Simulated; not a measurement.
# Cr2O6Br2Li2B2, a composed functional: a self-consistent calculation at fixed positions

Program: an electronic-structure code (development build), plane waves with its own PAW datasets. The cell is a stack of two films. It was generated, and needn't be a real material.

## Input

Lengths are in Å, energies in eV and positions fractional. Keys for the starting density, mixing and convergence are left out.

```yaml
crystal:
  lattice:
    - [7.067474, -0.05138, -0.033917]
    - [0.02745, -3.764828, -0.008308]
    - [-0.03273, 0.015006, 6.658127]
  atoms:
    - { symbol: Cr, position: [0.33032, 0.51163, 0.417836] }
    - { symbol: Cr, position: [0.130792, 0.029822, 0.122087] }
    - { symbol: O, position: [0.199964, 0.045122, 0.420445] }
    - { symbol: O, position: [0.252498, 0.518, 0.146833] }
    - { symbol: Br, position: [0.546596, 0.032253, 0.412667] }
    - { symbol: Br, position: [0.919507, 0.539988, 0.137849] }
    - { symbol: Li, position: [0.641977, 0.374481, 0.686967] }
    - { symbol: Li, position: [0.371764, 0.880305, 0.694295] }
    - { symbol: B, position: [0.132085, 0.343863, 0.705516] }
    - { symbol: B, position: [0.882113, 0.88971, 0.697864] }
    - { symbol: O, position: [0.174929, 0.449253, 0.891164] }
    - { symbol: O, position: [0.929151, 0.571146, 0.649522] }
    - { symbol: O, position: [0.089699, 0.049382, 0.649354] }
    - { symbol: O, position: [0.831758, 0.922876, 0.894505] }
kpoints:
  mp_grid: { grid: [3, 5, 3], shift: [0.5, 0.0, 0.0] }
magnetization:
  spin_polarized: false
scf:
  occupations: { method: fermi_dirac }
  lower_state_search: "off"
hamiltonian:
  pseudopotentials: { kind: paw }
  xc: { exchange: rpbe, correlation: lda }
total_charge: -1
basis:
  ecutwfc: 420
```

## Result

- Free energy: -16656.5927 eV per cell, -1189.7566 eV per atom (its zero depends on the PAW datasets)
- Energy extrapolated to zero smearing: -16656.4328 eV per cell
- Valence electrons: 91
- k-points at the start of the run: 23
- Spin: not polarised

Electrons near each atom are the smooth valence density's integral over a sphere (radii in Å: Cr 1.40, O 0.95, Br 1.40, Li 1.40, B 1.15). The spheres may overlap, only waves up to 11 Å⁻¹ are summed, and the values aren't ionic charges.

| Atom | Electrons |
|---|---|
| Cr 1 | 14.00 |
| Cr 2 | 13.58 |
| O 3 | 5.70 |
| O 4 | 5.73 |
| Br 5 | 6.40 |
| Br 6 | 6.38 |
| Li 7 | 2.86 |
| Li 8 | 3.14 |
| B 9 | 5.71 |
| B 10 | 5.17 |
| O 11 | 5.94 |
| O 12 | 6.05 |
| O 13 | 6.18 |
| O 14 | 5.84 |

Long-wave Fourier components of the smooth valence density, as its integral over the cell times exp(-iG·r), in electrons:

| h k l | d, Å | Re | Im |
|---|---|---|---|
| 1 0 0 | 7.067 | 19.4 | -27.8 |
| 0 0 1 | 6.658 | -5.86 | -4.07 |
| 1 0 -1 | 4.869 | 29.3 | -1.91 |
| 1 0 1 | 4.823 | 0.26 | 11.1 |
| 0 1 0 | 3.764 | -0.37 | -0.85 |
| 2 0 0 | 3.533 | -10.9 | -3.11 |
| 1 1 0 | 3.343 | 0.90 | 4.38 |
| 0 0 2 | 3.329 | 1.75 | -6.55 |
| 1 -1 0 | 3.303 | 13.0 | 3.94 |
| 0 1 -1 | 3.283 | 5.14 | 0.28 |
| 0 1 1 | 3.271 | 2.25 | 1.57 |
| 2 0 -1 | 3.134 | -1.21 | -13.8 |
| 2 0 1 | 3.109 | -5.89 | -2.01 |
| 1 0 -2 | 3.023 | -4.25 | 11.7 |

This state isn't known to be the ground state.
